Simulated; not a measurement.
# Nb4Ni4B4, a composed functional: a self-consistent calculation at fixed positions

Program: an electronic-structure code (development build), plane waves with its own PAW datasets. The cell is a known structure type with other elements put in, at an estimated volume. It was generated, and needn't be a real material.

## Input

Lengths are in Å, energies in eV and positions fractional. Keys for the starting density, mixing and convergence are left out.

```yaml
crystal:
  lattice:
    - [5.712969, 0.0, 0.0]
    - [0.0, 3.401405, 0.0]
    - [0.0, 0.0, 6.555078]
  atoms:
    - { symbol: Nb, position: [0.0264, 0.25, 0.1687] }
    - { symbol: Nb, position: [0.4736, 0.75, 0.6687] }
    - { symbol: Nb, position: [0.5264, 0.25, 0.3313] }
    - { symbol: Nb, position: [0.9736, 0.75, 0.8313] }
    - { symbol: Ni, position: [0.1506, 0.25, 0.5637] }
    - { symbol: Ni, position: [0.3494, 0.75, 0.0637] }
    - { symbol: Ni, position: [0.6506, 0.25, 0.9363] }
    - { symbol: Ni, position: [0.8494, 0.75, 0.4363] }
    - { symbol: B, position: [0.7706, 0.25, 0.6308] }
    - { symbol: B, position: [0.7294, 0.75, 0.1308] }
    - { symbol: B, position: [0.2706, 0.25, 0.8692] }
    - { symbol: B, position: [0.2294, 0.75, 0.3692] }
kpoints:
  mp_grid: { grid: [3, 5, 3], shift: [0.5, 0.0, 0.0] }
magnetization:
  spin_polarized: false
scf:
  occupations: { method: fermi_dirac, width: 0.0129 }
  lower_state_search: "off"
hamiltonian:
  pseudopotentials: { kind: paw }
  xc: { exchange: { pbe: 0.3, slater: 0.7 }, correlation: lda }
basis:
  ecutwfc: 420
```

## Result

- Free energy: -41783.2819 eV per cell, -3481.9402 eV per atom (its zero depends on the PAW datasets)
- Energy extrapolated to zero smearing: -41783.2809 eV per cell
- Valence electrons: 136
- k-points at the start of the run: 12
- Spin: not polarised

Electrons near each atom are the smooth valence density's integral over a sphere (radii in Å: Nb 1.40, Ni 1.38, B 1.15). The spheres may overlap, only waves up to 11 Å⁻¹ are summed, and the values aren't ionic charges.

| Atom | Electrons |
|---|---|
| Nb 1 | 11.76 |
| Nb 2 | 11.76 |
| Nb 3 | 11.76 |
| Nb 4 | 11.76 |
| Ni 5 | 18.44 |
| Ni 6 | 18.44 |
| Ni 7 | 18.44 |
| Ni 8 | 18.44 |
| B 9 | 3.08 |
| B 10 | 3.08 |
| B 11 | 3.08 |
| B 12 | 3.08 |

Long-wave Fourier components of the smooth valence density, as the integral over the cell of the density times exp(-iG·r), in electrons:

| h k l | d, Å | Re | Im |
|---|---|---|---|
| 1 0 1 | 4.307 | -16.3 | 0.00 |
| 1 0 -1 | 4.307 | -16.3 | 0.00 |
| 0 0 2 | 3.277 | 23.5 | 0.00 |
| 0 1 1 | 3.019 | 1.62 | 0.00 |
| 0 1 -1 | 3.019 | -1.62 | 0.00 |
| 2 0 0 | 2.857 | 2.38 | 0.00 |
| 1 0 2 | 2.843 | -29.3 | 0.00 |
| 1 0 -2 | 2.843 | 29.3 | 0.00 |
| 1 1 1 | 2.669 | 33.3 | 0.00 |
| 1 1 -1 | 2.669 | 33.3 | 0.00 |
| 1 -1 1 | 2.669 | -33.3 | 0.00 |
| 1 -1 -1 | 2.669 | -33.3 | 0.00 |
| 2 0 1 | 2.619 | 11.4 | 0.00 |
| 2 0 -1 | 2.619 | -11.4 | 0.00 |

This state isn't known to be the ground state. Spin polarisation was switched off, and a magnetic state may lie much lower.
